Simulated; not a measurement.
# Cd2H4O3, PBE: a self-consistent calculation at fixed positions

Program: an electronic-structure code (development build), plane waves with its own PAW datasets. The cell is a crystal's, with a point defect. It was generated, and needn't be a real material.

## Input

Lengths are in Å, energies in eV and positions fractional. Keys for the starting density, mixing and convergence are left out.

```yaml
crystal:
  lattice:
    - [-0.074261, 0.122737, 3.401982]
    - [5.321099, -0.03362, 0.017597]
    - [2.593078, 5.039535, 1.893353]
  atoms:
    - { symbol: Cd, position: [0.85239, 0.845843, 0.303908] }
    - { symbol: Cd, position: [0.151513, 0.156023, 0.689117] }
    - { symbol: H, position: [0.166659, 0.669645, 0.684152] }
    - { symbol: H, position: [0.829189, 0.354448, 0.327887] }
    - { symbol: H, position: [0.833801, 0.497988, 0.999626] }
    - { symbol: O, position: [0.497353, 0.117779, 0.992697] }
    - { symbol: O, position: [0.218697, 0.593351, 0.562584] }
    - { symbol: H, position: [0.2497, 0.657766, 0.000428] }
    - { symbol: O, position: [0.944691, 0.684291, 0.997165] }
kpoints:
  mp_grid: { grid: [6, 4, 4], shift: [0.0, 0.5, 0.0] }
magnetization:
  spin_polarized: false
scf:
  occupations: { method: fermi_dirac }
  lower_state_search: "off"
hamiltonian:
  pseudopotentials: { kind: paw }
  xc: pbe
basis:
  ecutwfc: 420
```

## Result

- Free energy: -18270.8418 eV per cell, -2030.0935 eV per atom (its zero depends on the PAW datasets)
- Energy extrapolated to zero smearing: -18270.8415 eV per cell
- Valence electrons: 62
- k-points at the start of the run: 48
- Spin: not polarised

Electrons near each atom are the smooth valence density's integral over a sphere (radii in Å: Cd 1.40, H 0.66, O 0.95). The spheres may overlap, only waves up to 11 Å⁻¹ are summed, and the values aren't ionic charges.

| Atom | Electrons |
|---|---|
| Cd 1 | 18.74 |
| Cd 2 | 18.74 |
| H 3 | 1.15 |
| H 4 | 0.57 |
| H 5 | 0.85 |
| O 6 | 5.53 |
| O 7 | 5.90 |
| H 8 | 0.84 |
| O 9 | 5.90 |

Long-wave Fourier components of the smooth valence density, as its integral over the cell times exp(-iG·r), in electrons:

| h k l | d, Å | Re | Im |
|---|---|---|---|
| 0 0 1 | 4.985 | -5.41 | 2.04 |
| 0 1 0 | 4.715 | 14.2 | 4.42 |
| 0 1 1 | 4.672 | 22.3 | -2.08 |
| 1 0 1 | 3.288 | 17.1 | 5.89 |
| 1 0 0 | 3.145 | 17.8 | -3.13 |
| 1 -1 0 | 2.886 | 17.7 | -4.74 |
| 1 1 1 | 2.839 | 15.3 | 2.84 |
| 0 1 -1 | 2.833 | -19.0 | 1.14 |
| 0 1 2 | 2.805 | -23.7 | 4.72 |
| 0 2 1 | 2.660 | 23.9 | -3.14 |
| 1 -1 1 | 2.574 | -10.8 | -10.7 |
| 1 1 2 | 2.527 | -10.5 | 6.35 |
| 0 0 2 | 2.492 | -6.86 | -2.83 |
| 1 0 2 | 2.466 | -25.8 | -2.86 |

This state isn't known to be the ground state.
